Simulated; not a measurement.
# Pd4Pb2La4, r2SCAN: a self-consistent calculation at fixed positions

Program: an electronic-structure code (development build), plane waves with its own PAW datasets. The cell is strained, with displaced atoms. It was generated, and needn't be a real material.

## Input

Lengths are in Å, energies in eV and positions fractional. Keys for the starting density, mixing and convergence are left out.

```yaml
crystal:
  lattice:
    - [7.971765, 0.239305, -0.038485]
    - [0.239305, 8.083615, 0.045843]
    - [-0.01904, 0.02268, 3.842241]
  atoms:
    - { symbol: Pd, position: [0.377483, 0.872667, 0.002302] }
    - { symbol: Pd, position: [0.106727, 0.357224, 0.996226] }
    - { symbol: Pd, position: [0.631645, 0.100333, 0.047453] }
    - { symbol: Pd, position: [0.870657, 0.636635, 0.005257] }
    - { symbol: Pb, position: [0.994931, 0.005923, 0.996586] }
    - { symbol: Pb, position: [0.517503, 0.506111, 0.016353] }
    - { symbol: La, position: [0.181085, 0.682665, 0.478912] }
    - { symbol: La, position: [0.323315, 0.169157, 0.505828] }
    - { symbol: La, position: [0.816048, 0.3219, 0.513589] }
    - { symbol: La, position: [0.671927, 0.829384, 0.491252] }
kpoints:
  mp_grid: { grid: [3, 3, 5], shift: [0.0, 0.0, 0.0] }
magnetization:
  spin_polarized: false
scf:
  occupations: { method: gaussian, width: 0.0722 }
  lower_state_search: "off"
hamiltonian:
  pseudopotentials: { kind: paw }
  xc: r2scan
basis:
  ecutwfc: 500
```

## Result

- Free energy: -76851.8993 eV per cell, -7685.1899 eV per atom (its zero depends on the PAW datasets)
- Energy extrapolated to zero smearing: -76851.8899 eV per cell
- Valence electrons: 144
- k-points at the start of the run: 23
- Spin: not polarised

Electrons near each atom are the smooth valence density's integral over a sphere (radii in Å: Pd 1.40, Pb 1.40, La 1.40). The spheres may overlap, only waves up to 11 Å⁻¹ are summed, and the values aren't ionic charges.

| Atom | Electrons |
|---|---|
| Pd 1 | 17.42 |
| Pd 2 | 17.36 |
| Pd 3 | 17.44 |
| Pd 4 | 17.37 |
| Pb 5 | 12.14 |
| Pb 6 | 12.13 |
| La 7 | 8.21 |
| La 8 | 8.23 |
| La 9 | 8.24 |
| La 10 | 8.33 |

Long-wave Fourier components of the smooth valence density, as its integral over the cell times exp(-iG·r), in electrons:

| h k l | d, Å | Re | Im |
|---|---|---|---|
| 0 1 0 | 8.072 | 4.94 | 1.93 |
| 1 0 0 | 7.961 | 0.48 | 4.19 |
| 1 1 0 | 5.845 | -15.8 | -5.14 |
| 1 -1 0 | 5.506 | -13.7 | 3.35 |
| 0 2 0 | 4.036 | 4.04 | -0.81 |
| 2 0 0 | 3.980 | 6.07 | -1.48 |
| 0 0 1 | 3.842 | 50.6 | -5.54 |
| 1 2 0 | 3.690 | 14.6 | 5.21 |
| 2 1 0 | 3.658 | -24.6 | -1.32 |
| 1 -2 0 | 3.516 | -27.2 | 4.91 |
| 2 -1 0 | 3.488 | 20.9 | 1.99 |
| 0 1 1 | 3.485 | 1.79 | -0.40 |
| 1 0 -1 | 3.474 | -0.77 | -1.06 |
| 0 1 -1 | 3.453 | 2.03 | 3.65 |

This state isn't known to be the ground state.
